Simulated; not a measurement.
# Ti2Se2, PBE: a self-consistent calculation at fixed positions

Program: an electronic-structure code (development build), plane waves with its own PAW datasets. The cell is a known structure type with other elements put in, at an estimated volume. It was generated, and needn't be a real material.

## Input

Lengths are in Å, energies in eV and positions fractional. Keys for the starting density, mixing and convergence are left out.

```yaml
crystal:
  lattice:
    - [4.00115714, 0.0, 0.0]
    - [2.00057857, -5.43312549, 0.0]
    - [0.0, 0.0, -4.0085835]
  atoms:
    - { symbol: Ti, position: [0.12, 0.76, 0.75], spin: 1, spin_axis: [1.0, 0.0, 0.0] }
    - { symbol: Ti, position: [0.88, 0.24, 0.25], spin: 1, spin_axis: [1.0, 0.0, 0.0] }
    - { symbol: Se, position: [0.356, 0.288, 0.75] }
    - { symbol: Se, position: [0.644, 0.712, 0.25] }
kpoints:
  mp_grid: { grid: [5, 4, 5], shift: [0.0, 0.5, 0.0] }
magnetization:
  noncollinear: true
  spin_orbit: false
  spin_spiral: { q: [0.197, -0.26, 0.334] }
scf:
  occupations: { method: gaussian, width: 0.2574 }
hamiltonian:
  pseudopotentials: { kind: paw }
  xc: pbe
basis:
  ecutwfc: 420
```

## Result

- Free energy: -15939.9602 eV per cell, -3984.9900 eV per atom (its zero depends on the PAW datasets)
- Energy extrapolated to zero smearing: -15939.8855 eV per cell
- Valence electrons: 56
- k-points at the start of the run: 50
- Spin: spinor wavefunctions

Electrons near each atom are the smooth valence density's integral over a sphere (radii in Å: Ti 1.40, Se 1.40). The spheres may overlap, only waves up to 11 Å⁻¹ are summed, and the values aren't ionic charges. The spin moments are the program's own, under a smooth weight round each atom that overlaps its neighbours', so an atom can show some of a neighbour's spin and they needn't add up to the total. Each is in the spiral's frame at its atom.

| Atom | Electrons | Spin moment (x, y, z), μB |
|---|---|---|
| Ti 1 | 10.61 | 0.81, -0.62, 0.00 |
| Ti 2 | 10.61 | 0.81, 0.62, 0.00 |
| Se 3 | 15.08 | 0.00, 0.00, 0.00 |
| Se 4 | 15.08 | 0.00, 0.00, 0.00 |

Long-wave Fourier components of the smooth valence density, as its integral over the cell times exp(-iG·r), in electrons:

| h k l | d, Å | Re | Im |
|---|---|---|---|
| 0 1 0 | 5.433 | -5.41 | 0.00 |
| 1 0 0 | 3.755 | -2.92 | 0.00 |
| 1 1 0 | 3.755 | -2.92 | 0.00 |
| 0 1 1 | 3.226 | 6.88 | 0.00 |
| 0 1 -1 | 3.226 | -6.86 | 0.00 |
| 1 0 1 | 2.740 | 25.4 | 0.00 |
| 1 0 -1 | 2.740 | -25.4 | 0.00 |
| 1 1 1 | 2.740 | -25.4 | 0.00 |
| 1 1 -1 | 2.740 | 25.4 | 0.00 |
| 0 2 0 | 2.717 | -31.2 | 0.00 |
| 1 2 0 | 2.685 | 9.89 | 0.00 |
| 1 -1 0 | 2.685 | 9.88 | 0.00 |
| 0 2 1 | 2.249 | -9.29 | 0.00 |
| 0 2 -1 | 2.249 | 9.31 | 0.00 |

This state isn't known to be the ground state.
